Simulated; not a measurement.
# Ba4Zn2P4, PBE: a self-consistent calculation at fixed positions

Program: an electronic-structure code (development build), plane waves with its own PAW datasets. The cell is strained, with displaced atoms. It was generated, and needn't be a real material.

## Input

Lengths are in Å, energies in eV and positions fractional. Keys for the starting density, mixing and convergence are left out.

```yaml
crystal:
  lattice:
    - [-0.008058, 0.010904, 6.237852]
    - [6.586073, -0.006568, -0.008526]
    - [3.290694, 6.391744, -3.111997]
  atoms:
    - { symbol: Ba, position: [0.357483, 0.827154, 0.722978] }
    - { symbol: Ba, position: [0.643068, 0.166387, 0.274485] }
    - { symbol: Ba, position: [0.131042, 0.556134, 0.289304] }
    - { symbol: Ba, position: [0.854795, 0.458181, 0.719655] }
    - { symbol: Zn, position: [0.25117, 0.000932, 0.99817] }
    - { symbol: Zn, position: [0.733189, 0.018269, 0.999354] }
    - { symbol: P, position: [0.114574, 0.098273, 0.207751] }
    - { symbol: P, position: [0.899047, 0.919058, 0.786508] }
    - { symbol: P, position: [0.385237, 0.306672, 0.784938] }
    - { symbol: P, position: [0.610669, 0.703485, 0.201368] }
kpoints:
  mp_grid: { grid: [3, 3, 3], shift: [0.5, 0.0, 0.5] }
magnetization:
  spin_polarized: false
scf:
  occupations: { method: fermi_dirac }
  lower_state_search: "off"
hamiltonian:
  pseudopotentials: { kind: paw }
  xc: pbe
basis:
  ecutwfc: 420
```

## Result

- Free energy: -33467.7277 eV per cell, -3346.7728 eV per atom (its zero depends on the PAW datasets)
- Energy extrapolated to zero smearing: -33467.7251 eV per cell
- Valence electrons: 84
- k-points at the start of the run: 14
- Spin: not polarised

Electrons near each atom are the smooth valence density's integral over a sphere (radii in Å: Ba 1.40, Zn 1.40, P 1.39). The spheres may overlap, only waves up to 11 Å⁻¹ are summed, and the values aren't ionic charges.

| Atom | Electrons |
|---|---|
| Ba 1 | 7.43 |
| Ba 2 | 7.43 |
| Ba 3 | 7.43 |
| Ba 4 | 7.42 |
| Zn 5 | 11.61 |
| Zn 6 | 11.58 |
| P 7 | 4.55 |
| P 8 | 4.53 |
| P 9 | 4.61 |
| P 10 | 4.59 |

Long-wave Fourier components of the smooth valence density, as its integral over the cell times exp(-iG·r), in electrons:

| h k l | d, Å | Re | Im |
|---|---|---|---|
| 0 0 1 | 6.400 | 20.4 | 0.38 |
| 0 1 0 | 5.861 | 18.9 | -0.82 |
| 0 1 1 | 5.852 | 19.2 | -1.86 |
| 1 0 0 | 5.615 | -0.72 | 0.03 |
| 1 0 -1 | 5.600 | -2.45 | 0.47 |
| 1 -1 -1 | 4.535 | -1.83 | -0.84 |
| 1 1 0 | 4.523 | -0.42 | -0.05 |
| 1 -1 0 | 3.707 | -9.36 | -0.48 |
| 1 1 1 | 3.696 | 7.49 | 0.21 |
| 1 -1 -2 | 3.693 | 5.58 | 1.18 |
| 1 1 -1 | 3.692 | -7.38 | -1.22 |
| 0 1 -1 | 3.584 | 23.0 | -1.01 |
| 0 1 2 | 3.578 | 21.8 | -1.28 |
| 1 0 1 | 3.528 | -1.01 | 0.03 |

This state isn't known to be the ground state.
